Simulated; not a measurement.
# Be6Si2, a composed functional: a self-consistent calculation at fixed positions

Program: an electronic-structure code (development build), plane waves with its own PAW datasets. The cell is a known structure type with other elements put in, at an estimated volume. It was generated, and needn't be a real material.

## Input

Lengths are in Å, energies in eV and positions fractional. Keys for the starting density, mixing and convergence are left out.

```yaml
crystal:
  lattice:
    - [4.23321, 0.0, 0.0]
    - [0.0, 4.23321, 0.0]
    - [0.0, 0.0, 4.23321]
  atoms:
    - { symbol: Be, position: [0.25, 0.0, 0.5] }
    - { symbol: Be, position: [0.5, 0.75, 0.0] }
    - { symbol: Be, position: [0.75, 0.0, 0.5] }
    - { symbol: Be, position: [0.5, 0.25, 0.0] }
    - { symbol: Be, position: [0.0, 0.5, 0.75] }
    - { symbol: Be, position: [0.0, 0.5, 0.25] }
    - { symbol: Si, position: [0.0, 0.0, 0.0] }
    - { symbol: Si, position: [0.5, 0.5, 0.5] }
kpoints:
  mp_grid: { grid: [4, 4, 4], shift: [0.0, 0.0, 0.0] }
magnetization:
  spin_polarized: false
scf:
  occupations: { method: fermi_dirac, width: 0.0348 }
  lower_state_search: "off"
hamiltonian:
  pseudopotentials: { kind: paw }
  xc: { exchange: pbe, correlation: pbe }
basis:
  ecutwfc: 420
```

## Result

- Free energy: -1825.6486 eV per cell, -228.2061 eV per atom (its zero depends on the PAW datasets)
- Energy extrapolated to zero smearing: -1825.6441 eV per cell
- Valence electrons: 20
- k-points at the start of the run: 10
- Spin: not polarised

Electrons near each atom are the smooth valence density's integral over a sphere (radii in Å: Be 1.31, Si 1.40). The spheres may overlap, only waves up to 11 Å⁻¹ are summed, and the values aren't ionic charges.

| Atom | Electrons |
|---|---|
| Be 1 | 2.28 |
| Be 2 | 2.28 |
| Be 3 | 2.28 |
| Be 4 | 2.28 |
| Be 5 | 2.28 |
| Be 6 | 2.28 |
| Si 7 | 3.83 |
| Si 8 | 3.83 |

Long-wave Fourier components of the smooth valence density, as its integral over the cell times exp(-iG·r), in electrons:

| h k l | d, Å | Re | Im |
|---|---|---|---|
| 0 1 1 | 2.993 | 0.98 | 0.00 |
| 0 1 -1 | 2.993 | 0.98 | 0.00 |
| 1 0 1 | 2.993 | 0.98 | 0.00 |
| 1 0 -1 | 2.993 | 0.98 | 0.00 |
| 1 1 0 | 2.993 | 0.98 | 0.00 |
| 1 -1 0 | 2.993 | 0.98 | 0.00 |
| 0 0 2 | 2.117 | 0.59 | 0.00 |
| 0 2 0 | 2.117 | 0.59 | 0.00 |
| 2 0 0 | 2.117 | 0.59 | 0.00 |
| 1 1 2 | 1.728 | -0.48 | 0.00 |
| 1 1 -2 | 1.728 | -0.48 | 0.00 |
| 1 2 1 | 1.728 | -0.48 | 0.00 |
| 1 2 -1 | 1.728 | -0.48 | 0.00 |
| 1 -2 1 | 1.728 | -0.48 | 0.00 |

This state isn't known to be the ground state.
